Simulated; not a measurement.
# Pd3Hf6Sb2Te2I2, PBE: a self-consistent calculation at fixed positions

Program: an electronic-structure code (development build), plane waves with its own PAW datasets. The cell is a stack of two films. It was generated, and needn't be a real material.

## Input

Lengths are in Å, energies in eV and positions fractional. Keys for the starting density, mixing and convergence are left out.

```yaml
crystal:
  lattice:
    - [6.651166, -0.05999, 0.031631]
    - [1.044121, 3.639465, 0.014138]
    - [0.079364, 0.041483, 16.680632]
  atoms:
    - { symbol: Pd, position: [0.442364, 0.747698, 0.068076] }
    - { symbol: Pd, position: [0.577447, 0.618705, 0.226019] }
    - { symbol: Pd, position: [0.74026, 0.530456, 0.37147] }
    - { symbol: Hf, position: [0.806383, 0.01581, 0.117578] }
    - { symbol: Hf, position: [0.984719, 0.928515, 0.266636] }
    - { symbol: Hf, position: [0.120365, 0.842034, 0.427979] }
    - { symbol: Hf, position: [0.051207, 0.409321, 0.025947] }
    - { symbol: Hf, position: [0.215562, 0.281704, 0.180096] }
    - { symbol: Hf, position: [0.373606, 0.239116, 0.328853] }
    - { symbol: Sb, position: [0.048924, 0.394121, 0.8577] }
    - { symbol: Sb, position: [0.934421, 0.485053, 0.586982] }
    - { symbol: Te, position: [0.701797, 0.093246, 0.502569] }
    - { symbol: Te, position: [0.30014, 0.79845, 0.951608] }
    - { symbol: I, position: [0.712367, 0.064443, 0.798952] }
    - { symbol: I, position: [0.261079, 0.807357, 0.650328] }
kpoints:
  mp_grid: { grid: [3, 5, 1], shift: [0.5, 0.0, 0.0] }
magnetization:
  spin_polarized: false
scf:
  occupations: { method: fermi_dirac }
  lower_state_search: "off"
hamiltonian:
  pseudopotentials: { kind: paw }
  xc: pbe
basis:
  ecutwfc: 420
```

## Result

- Free energy: -157197.7227 eV per cell, -10479.8482 eV per atom (its zero depends on the PAW datasets)
- Energy extrapolated to zero smearing: -157197.5216 eV per cell
- Valence electrons: 306
- k-points at the start of the run: 8
- Spin: not polarised

Electrons near each atom are the smooth valence density's integral over a sphere (radii in Å: Pd 1.40, Hf 1.40, Sb 1.40, Te 1.40, I 1.40). The spheres may overlap, only waves up to 11 Å⁻¹ are summed, and the values aren't ionic charges.

| Atom | Electrons |
|---|---|
| Pd 1 | 17.63 |
| Pd 2 | 17.30 |
| Pd 3 | 17.24 |
| Hf 4 | 23.95 |
| Hf 5 | 24.14 |
| Hf 6 | 23.84 |
| Hf 7 | 24.21 |
| Hf 8 | 24.17 |
| Hf 9 | 23.97 |
| Sb 10 | 13.04 |
| Sb 11 | 13.04 |
| Te 12 | 14.17 |
| Te 13 | 14.64 |
| I 14 | 15.05 |
| I 15 | 15.06 |

Long-wave Fourier components of the smooth valence density, as its integral over the cell times exp(-iG·r), in electrons:

| h k l | d, Å | Re | Im |
|---|---|---|---|
| 0 0 1 | 16.680 | 15.0 | -87.9 |
| 0 0 2 | 8.340 | -5.91 | -3.86 |
| 1 0 0 | 6.410 | 40.2 | -19.9 |
| 1 0 1 | 5.999 | -5.37 | -11.9 |
| 1 0 -1 | 5.968 | 9.46 | -14.9 |
| 0 0 3 | 5.560 | 5.48 | -8.09 |
| 1 0 2 | 5.101 | 19.9 | -7.72 |
| 1 0 -2 | 5.063 | 12.9 | -4.47 |
| 1 0 3 | 4.216 | 10.9 | -34.7 |
| 1 0 -3 | 4.184 | -25.6 | -44.4 |
| 0 0 4 | 4.170 | -12.8 | -18.4 |
| 0 1 0 | 3.649 | 14.4 | 2.01 |
| 1 1 0 | 3.613 | 4.36 | 3.67 |
| 0 1 1 | 3.568 | -17.0 | -17.0 |

This state isn't known to be the ground state.
